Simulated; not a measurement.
# N4Tb3, PBE: a self-consistent calculation at fixed positions

Program: an electronic-structure code (development build), plane waves with its own PAW datasets. The cell is a known structure type with other elements put in, at an estimated volume. It was generated, and needn't be a real material.

## Input

Lengths are in Å, energies in eV and positions fractional. Keys for the starting density, mixing and convergence are left out.

```yaml
crystal:
  lattice:
    - [4.709151, 0.0, 0.0]
    - [0.0, 4.709151, 0.0]
    - [0.0, 0.0, 4.709151]
  atoms:
    - { symbol: "N", position: [0.5, 0.5, 0.5] }
    - { symbol: "N", position: [0.5, 0.0, 0.0] }
    - { symbol: "N", position: [0.0, 0.5, 0.0] }
    - { symbol: "N", position: [0.0, 0.0, 0.5] }
    - { symbol: Tb, position: [0.5, 0.5, 0.0] }
    - { symbol: Tb, position: [0.0, 0.5, 0.5] }
    - { symbol: Tb, position: [0.5, 0.0, 0.5] }
kpoints:
  mp_grid: { grid: [4, 4, 4], shift: [0.0, 0.0, 0.0] }
magnetization:
  spin_polarized: false
scf:
  occupations: { method: fermi_dirac }
  lower_state_search: "off"
hamiltonian:
  pseudopotentials: { kind: paw }
  xc: pbe
basis:
  ecutwfc: 420
```

## Result

- Free energy: -31356.4564 eV per cell, -4479.4938 eV per atom (its zero depends on the PAW datasets)
- Energy extrapolated to zero smearing: -31355.5164 eV per cell
- Valence electrons: 77
- k-points at the start of the run: 10
- Spin: not polarised

Electrons near each atom are the smooth valence density's integral over a sphere (radii in Å: N 1.02, Tb 1.40). The spheres may overlap, only waves up to 11 Å⁻¹ are summed, and the values aren't ionic charges.

| Atom | Electrons |
|---|---|
| N 1 | 4.92 |
| N 2 | 4.65 |
| N 3 | 4.65 |
| N 4 | 4.65 |
| Tb 5 | 17.12 |
| Tb 6 | 17.12 |
| Tb 7 | 17.12 |

Long-wave Fourier components of the smooth valence density, as its integral over the cell times exp(-iG·r), in electrons:

| h k l | d, Å | Re | Im |
|---|---|---|---|
| 0 0 1 | 4.709 | -15.0 | 0.00 |
| 0 1 0 | 4.709 | -15.0 | 0.00 |
| 1 0 0 | 4.709 | -15.0 | 0.00 |
| 0 1 1 | 3.330 | -12.4 | 0.00 |
| 0 1 -1 | 3.330 | -12.4 | 0.00 |
| 1 0 1 | 3.330 | -12.4 | 0.00 |
| 1 0 -1 | 3.330 | -12.4 | 0.00 |
| 1 1 0 | 3.330 | -12.4 | 0.00 |
| 1 -1 0 | 3.330 | -12.4 | 0.00 |
| 1 1 1 | 2.719 | 19.6 | 0.00 |
| 1 1 -1 | 2.719 | 19.6 | 0.00 |
| 1 -1 1 | 2.719 | 19.6 | 0.00 |
| 1 -1 -1 | 2.719 | 19.6 | 0.00 |
| 0 0 2 | 2.355 | 38.6 | 0.00 |

This state isn't known to be the ground state.
